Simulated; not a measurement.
# Ru4Pr2Ge4, a composed functional: a self-consistent calculation at fixed positions

Program: an electronic-structure code (development build), plane waves with its own PAW datasets. The cell is strained, with displaced atoms. It was generated, and needn't be a real material.

## Input

Lengths are in Å, energies in eV and positions fractional. Keys for the starting density, mixing and convergence are left out.

```yaml
crystal:
  lattice:
    - [-1.966701, 6.422523, 5.362031]
    - [4.043311, -0.132331, 0.215618]
    - [1.702038, 1.889025, -5.153268]
  atoms:
    - { symbol: Ru, position: [0.363119, 0.236577, 0.838977] }
    - { symbol: Ru, position: [0.861327, 0.213626, 0.401256] }
    - { symbol: Ru, position: [0.141185, 0.780447, 0.604431] }
    - { symbol: Ru, position: [0.627626, 0.767428, 0.120986] }
    - { symbol: Pr, position: [0.989764, 0.973711, 0.991456] }
    - { symbol: Pr, position: [0.489721, 0.012823, 0.490973] }
    - { symbol: Ge, position: [0.176074, 0.343703, 0.445497] }
    - { symbol: Ge, position: [0.699168, 0.376744, 0.937889] }
    - { symbol: Ge, position: [0.309881, 0.617363, 0.088876] }
    - { symbol: Ge, position: [0.807594, 0.601234, 0.592046] }
kpoints:
  mp_grid: { grid: [3, 5, 4], shift: [0.0, 0.0, 0.5] }
magnetization:
  spin_polarized: false
scf:
  occupations: { method: gaussian, width: 0.0103 }
  lower_state_search: "off"
hamiltonian:
  pseudopotentials: { kind: paw }
  xc: { exchange: { rpw86: 0.21, b88: 0.79 }, correlation: pbe }
basis:
  ecutwfc: 420
```

## Result

- Free energy: -54777.8996 eV per cell, -5477.7900 eV per atom (its zero depends on the PAW datasets)
- Energy extrapolated to zero smearing: -54777.8983 eV per cell
- Valence electrons: 146
- k-points at the start of the run: 30
- Spin: not polarised

Electrons near each atom are the smooth valence density's integral over a sphere (radii in Å: Ru 1.40, Pr 1.40, Ge 1.40). The spheres may overlap, only waves up to 11 Å⁻¹ are summed, and the values aren't ionic charges.

| Atom | Electrons |
|---|---|
| Ru 1 | 15.37 |
| Ru 2 | 15.35 |
| Ru 3 | 15.46 |
| Ru 4 | 15.27 |
| Pr 5 | 10.48 |
| Pr 6 | 10.48 |
| Ge 7 | 13.91 |
| Ge 8 | 13.48 |
| Ge 9 | 13.24 |
| Ge 10 | 13.50 |

Long-wave Fourier components of the smooth valence density, as its integral over the cell times exp(-iG·r), in electrons:

| h k l | d, Å | Re | Im |
|---|---|---|---|
| 1 0 0 | 7.862 | 0.51 | 0.07 |
| 1 0 -1 | 5.287 | -29.7 | 2.90 |
| 0 0 1 | 5.234 | -4.83 | 3.25 |
| 2 0 0 | 3.931 | -23.2 | 1.41 |
| 0 1 0 | 3.895 | -8.67 | -2.18 |
| 2 0 -1 | 3.851 | 5.09 | 2.78 |
| 1 0 1 | 3.791 | -15.7 | 5.27 |
| 1 -1 0 | 3.708 | 0.88 | -1.38 |
| 1 -1 -1 | 3.636 | -21.2 | -0.75 |
| 0 1 1 | 3.415 | 0.75 | 4.46 |
| 1 1 0 | 3.306 | 1.20 | -2.97 |
| 2 -1 -1 | 3.196 | 2.57 | -1.73 |
| 2 -1 0 | 2.990 | 10.9 | -2.58 |
| 0 1 -1 | 2.898 | -6.48 | 6.72 |

This state isn't known to be the ground state.
